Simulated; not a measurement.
# W2NHTe2, r2SCAN with spin-orbit coupling: a self-consistent calculation at fixed positions

Program: an electronic-structure code (development build), plane waves with its own PAW datasets. The cell is a crystal's, with a point defect. It was generated, and needn't be a real material.

## Input

Lengths are in Å, energies in eV and positions fractional. Keys for the starting density, mixing and convergence are left out.

```yaml
crystal:
  lattice:
    - [3.743515, 0.002115, 0.013382]
    - [0.002115, 3.767014, 0.011338]
    - [0.025608, 0.021696, 7.193709]
  atoms:
    - { symbol: W, position: [0.501777, 0.998867, 0.147024], spin: 1, spin_axis: [0.00356, 0.00302, 0.99999] }
    - { symbol: W, position: [0.015007, 0.49498, 0.841824], spin: -1, spin_axis: [0.00356, 0.00302, 0.99999] }
    - { symbol: "N", position: [0.017151, 0.004023, 0.002004] }
    - { symbol: H, position: [0.494483, 0.508897, 0.992124] }
    - { symbol: Te, position: [0.47591, 0.991189, 0.61873] }
    - { symbol: Te, position: [0.996631, 0.477696, 0.367046] }
kpoints:
  mp_grid: { grid: [5, 5, 3], shift: [0.0, 0.0, 0.0] }
magnetization:
  noncollinear: true
  spin_orbit: true
scf:
  occupations: { method: fermi_dirac, width: 0.0174 }
hamiltonian:
  pseudopotentials: { kind: paw_fr }
  xc: r2scan
total_charge: -2
basis:
  ecutwfc: 500
```

## Result

- Free energy: -35079.4730 eV per cell, -5846.5788 eV per atom (its zero depends on the PAW datasets)
- Energy extrapolated to zero smearing: -35079.4708 eV per cell
- Valence electrons: 68
- k-points at the start of the run: 75
- Spin: spinor wavefunctions
- Total spin moment of the cell: about (0.0, 0.0, -2.9) μB

Electrons near each atom are the smooth valence density's integral over a sphere (radii in Å: W 1.40, N 1.02, H 0.66, Te 1.40). The spheres may overlap, only waves up to 11 Å⁻¹ are summed, and the values aren't ionic charges. The spin moments are the program's own, under a smooth weight round each atom that overlaps its neighbours', so an atom can show some of a neighbour's spin and they needn't add up to the total.

| Atom | Electrons | Spin moment (x, y, z), μB |
|---|---|---|
| W 1 | 12.54 | 0.00, 0.00, -0.85 |
| W 2 | 12.48 | -0.01, 0.00, -1.07 |
| N 3 | 5.01 | 0.00, 0.00, -0.13 |
| H 4 | 0.66 | 0.00, 0.00, -0.25 |
| Te 5 | 14.40 | 0.00, 0.00, -0.01 |
| Te 6 | 14.40 | 0.00, 0.00, 0.00 |

Long-wave Fourier components of the smooth valence density, as its integral over the cell times exp(-iG·r), in electrons:

| h k l | d, Å | Re | Im |
|---|---|---|---|
| 0 0 1 | 7.194 | -0.38 | -0.41 |
| 0 1 0 | 3.767 | 3.20 | -1.22 |
| 1 0 0 | 3.743 | 3.13 | -2.65 |
| 0 0 2 | 3.597 | -1.64 | -0.46 |
| 0 1 1 | 3.345 | 1.51 | 1.33 |
| 1 0 1 | 3.330 | 4.92 | -0.95 |
| 0 1 -1 | 3.329 | 3.88 | -0.57 |
| 1 0 -1 | 3.311 | 1.04 | 1.35 |
| 1 1 0 | 2.657 | -25.6 | -3.05 |
| 1 -1 0 | 2.654 | -25.7 | 0.92 |
| 0 1 2 | 2.609 | 6.56 | -27.8 |
| 1 0 2 | 2.603 | -0.60 | 27.4 |
| 0 1 -2 | 2.594 | 2.92 | 28.0 |
| 1 0 -2 | 2.584 | 1.00 | -27.6 |

This state isn't known to be the ground state.
